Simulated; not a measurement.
# Ag2YIn, r2SCAN0: a self-consistent calculation at fixed positions

Program: an electronic-structure code (development build), plane waves with its own PAW datasets. The cell is strained, with displaced atoms. It was generated, and needn't be a real material.

## Input

Lengths are in Å, energies in eV and positions fractional. Keys for the starting density, mixing and convergence are left out.

```yaml
crystal:
  lattice:
    - [-0.098229, 3.466024, 3.518306]
    - [3.444478, -0.084494, 3.504572]
    - [3.441683, 3.449494, -0.081699]
  atoms:
    - { symbol: Ag, position: [0.234572, 0.250271, 0.264904] }
    - { symbol: Ag, position: [0.7296, 0.778029, 0.737679] }
    - { symbol: "Y", position: [0.512548, 0.502879, 0.514555] }
    - { symbol: In, position: [0.992132, 0.988292, 0.968534] }
kpoints:
  mp_grid: { grid: [3, 3, 3], shift: [0, 0, 0] }
magnetization:
  spin_polarized: false
scf:
  occupations: { method: fermi_dirac }
hamiltonian:
  pseudopotentials: { kind: paw }
  xc: r2scan0
basis:
  ecutwfc: 500
```

## Result

The hybrid ran on the mesh above. Its free energy and density were then corrected to a 5×5×5 mesh, by adding the change that an r2SCAN run showed between the two meshes.

- Free energy: -24679.1058 eV per cell, -6169.7764 eV per atom (its zero depends on the PAW datasets)
- Valence electrons: 62
- k-points at the start of the run: 14
- Spin: not polarised

Electrons near each atom are the smooth valence density's integral over a sphere (radii in Å: Ag 1.40, Y 1.40, In 1.40). The spheres may overlap, only waves up to 11 Å⁻¹ are summed, and the values aren't ionic charges.

| Atom | Electrons |
|---|---|
| Ag 1 | 18.15 |
| Ag 2 | 18.17 |
| Y 3 | 8.78 |
| In 4 | 11.47 |

Long-wave Fourier components of the smooth valence density, as the integral over the cell of the density times exp(-iG·r), in electrons:

| h k l | d, Å | Re | Im |
|---|---|---|---|
| 1 0 0 | 4.108 | 2.07 | 0.97 |
| 0 1 0 | 4.086 | 5.13 | 0.58 |
| 0 0 1 | 4.080 | -0.21 | 2.52 |
| 1 1 1 | 3.956 | 2.63 | 4.22 |
| 1 1 0 | 3.551 | -13.4 | -0.21 |
| 1 0 1 | 3.498 | -13.4 | -1.86 |
| 0 1 1 | 3.490 | -13.6 | 4.34 |
| 1 0 -1 | 2.524 | 32.1 | 1.75 |
| 0 1 -1 | 2.517 | 31.7 | -2.23 |
| 1 -1 0 | 2.508 | 31.5 | 3.94 |
| 2 1 1 | 2.468 | 30.8 | 3.92 |
| 1 2 1 | 2.455 | 30.7 | 0.00 |
| 1 1 2 | 2.435 | 30.1 | 2.09 |
| 1 1 -1 | 2.157 | 4.81 | -0.28 |

This state isn't known to be the ground state.
